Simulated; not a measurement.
# Li4Ir4B4, r2SCAN: a self-consistent calculation at fixed positions

Program: an electronic-structure code (development build), plane waves with its own PAW datasets. The cell is strained, with displaced atoms. It was generated, and needn't be a real material.

## Input

Lengths are in Å, energies in eV and positions fractional. Keys for the starting density, mixing and convergence are left out.

```yaml
crystal:
  lattice:
    - [-0.003158, 4.633456, 3.093844]
    - [-0.002698, -4.635196, 3.096448]
    - [5.313146, 0.000607, -3.100157]
  atoms:
    - { symbol: Li, position: [0.476803, 0.484604, 0.985419] }
    - { symbol: Li, position: [0.0189, 0.487069, 0.478755] }
    - { symbol: Li, position: [0.013127, 0.499044, 0.997142] }
    - { symbol: Li, position: [0.002847, 0.989393, 0.506335] }
    - { symbol: Ir, position: [0.509558, 0.259411, 0.548273] }
    - { symbol: Ir, position: [0.272256, 0.00165, 0.010766] }
    - { symbol: Ir, position: [0.471521, 0.710461, 0.4803] }
    - { symbol: Ir, position: [0.721357, 0.974972, 0.016028] }
    - { symbol: B, position: [0.198793, 0.331182, 0.248545] }
    - { symbol: B, position: [0.516886, 0.86871, 0.227945] }
    - { symbol: B, position: [0.793113, 0.689813, 0.747328] }
    - { symbol: B, position: [0.417374, 0.048706, 0.743277] }
kpoints:
  mp_grid: { grid: [4, 4, 4], shift: [0.5, 0.0, 0.0] }
magnetization:
  spin_polarized: false
scf:
  occupations: { method: fermi_dirac }
  lower_state_search: "off"
hamiltonian:
  pseudopotentials: { kind: paw }
  xc: r2scan
basis:
  ecutwfc: 500
```

## Result

- Free energy: -49246.0904 eV per cell, -4103.8409 eV per atom (its zero depends on the PAW datasets)
- Energy extrapolated to zero smearing: -49246.0583 eV per cell
- Valence electrons: 92
- k-points at the start of the run: 32
- Spin: not polarised

Electrons near each atom are the smooth valence density's integral over a sphere (radii in Å: Li 1.40, Ir 1.40, B 1.15). The spheres may overlap, only waves up to 11 Å⁻¹ are summed, and the values aren't ionic charges.

| Atom | Electrons |
|---|---|
| Li 1 | 3.20 |
| Li 2 | 3.06 |
| Li 3 | 2.97 |
| Li 4 | 2.93 |
| Ir 5 | 16.35 |
| Ir 6 | 16.32 |
| Ir 7 | 16.61 |
| Ir 8 | 16.29 |
| B 9 | 3.25 |
| B 10 | 3.24 |
| B 11 | 3.09 |
| B 12 | 3.28 |

Long-wave Fourier components of the smooth valence density, as its integral over the cell times exp(-iG·r), in electrons:

| h k l | d, Å | Re | Im |
|---|---|---|---|
| 0 0 1 | 5.310 | 0.93 | 0.16 |
| 0 1 -1 | 4.636 | 22.0 | 2.95 |
| 1 -1 0 | 4.634 | -0.63 | 1.05 |
| 1 0 -1 | 4.634 | 19.8 | 3.61 |
| 0 1 0 | 4.630 | 19.6 | 2.33 |
| 1 0 0 | 4.628 | -29.1 | -3.32 |
| 1 -1 -1 | 3.492 | -13.1 | -0.65 |
| 1 -1 1 | 3.491 | 7.78 | 0.47 |
| 1 1 -1 | 3.095 | -6.33 | -1.07 |
| 0 1 -2 | 2.919 | 18.9 | 6.66 |
| 1 0 -2 | 2.919 | -16.4 | -5.80 |
| 0 1 1 | 2.915 | 21.7 | 0.49 |
| 1 0 1 | 2.914 | 9.99 | -0.70 |
| 1 -2 1 | 2.676 | -17.4 | 3.87 |

This state isn't known to be the ground state.
